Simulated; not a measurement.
# Ru2TbH2, PBE: a self-consistent calculation at fixed positions

Program: an electronic-structure code (development build), plane waves with its own PAW datasets. The cell is a known structure type with other elements put in, at an estimated volume. It was generated, and needn't be a real material.

## Input

Lengths are in Å, energies in eV and positions fractional. Keys for the starting density, mixing and convergence are left out.

```yaml
crystal:
  lattice:
    - [0.0, 3.851734, 0.0]
    - [3.851734, 0.0, 0.0]
    - [1.925867, 1.925867, -4.507377]
  atoms:
    - { symbol: Ru, position: [0.75, 0.25, 0.5] }
    - { symbol: Ru, position: [0.25, 0.75, 0.5] }
    - { symbol: Tb, position: [0.0, 0.0, 0.0] }
    - { symbol: H, position: [0.369, 0.369, 0.262] }
    - { symbol: H, position: [0.631, 0.631, 0.738] }
kpoints:
  mp_grid: { grid: [5, 5, 4], shift: [0.0, 0.0, 0.0] }
magnetization:
  spin_polarized: false
scf:
  occupations: { method: fermi_dirac }
  lower_state_search: "off"
hamiltonian:
  pseudopotentials: { kind: paw }
  xc: pbe
basis:
  ecutwfc: 420
```

## Result

- Free energy: -21726.8935 eV per cell, -4345.3787 eV per atom (its zero depends on the PAW datasets)
- Energy extrapolated to zero smearing: -21726.4780 eV per cell
- Valence electrons: 53
- k-points at the start of the run: 33
- Spin: not polarised

Electrons near each atom are the smooth valence density's integral over a sphere (radii in Å: Ru 1.40, Tb 1.40, H 0.66). The spheres may overlap, only waves up to 11 Å⁻¹ are summed, and the values aren't ionic charges.

| Atom | Electrons |
|---|---|
| Ru 1 | 15.12 |
| Ru 2 | 15.12 |
| Tb 3 | 16.97 |
| H 4 | 0.56 |
| H 5 | 0.56 |

Long-wave Fourier components of the smooth valence density, as its integral over the cell times exp(-iG·r), in electrons:

| h k l | d, Å | Re | Im |
|---|---|---|---|
| 0 0 1 | 4.507 | -10.6 | 0.00 |
| 0 1 0 | 3.542 | 12.1 | 0.00 |
| 0 1 1 | 3.542 | 12.1 | 0.00 |
| 1 0 0 | 3.542 | 12.1 | 0.00 |
| 1 0 1 | 3.542 | 12.1 | 0.00 |
| 1 1 1 | 2.724 | -5.61 | 0.00 |
| 1 -1 0 | 2.724 | -5.61 | 0.00 |
| 0 1 2 | 2.369 | 10.1 | 0.00 |
| 0 1 -1 | 2.369 | 10.1 | 0.00 |
| 1 0 2 | 2.369 | 10.1 | 0.00 |
| 1 0 -1 | 2.369 | 10.1 | 0.00 |
| 1 1 0 | 2.331 | 23.7 | 0.00 |
| 1 1 2 | 2.331 | 23.7 | 0.00 |
| 1 -1 1 | 2.331 | 23.7 | 0.00 |

This state isn't known to be the ground state.
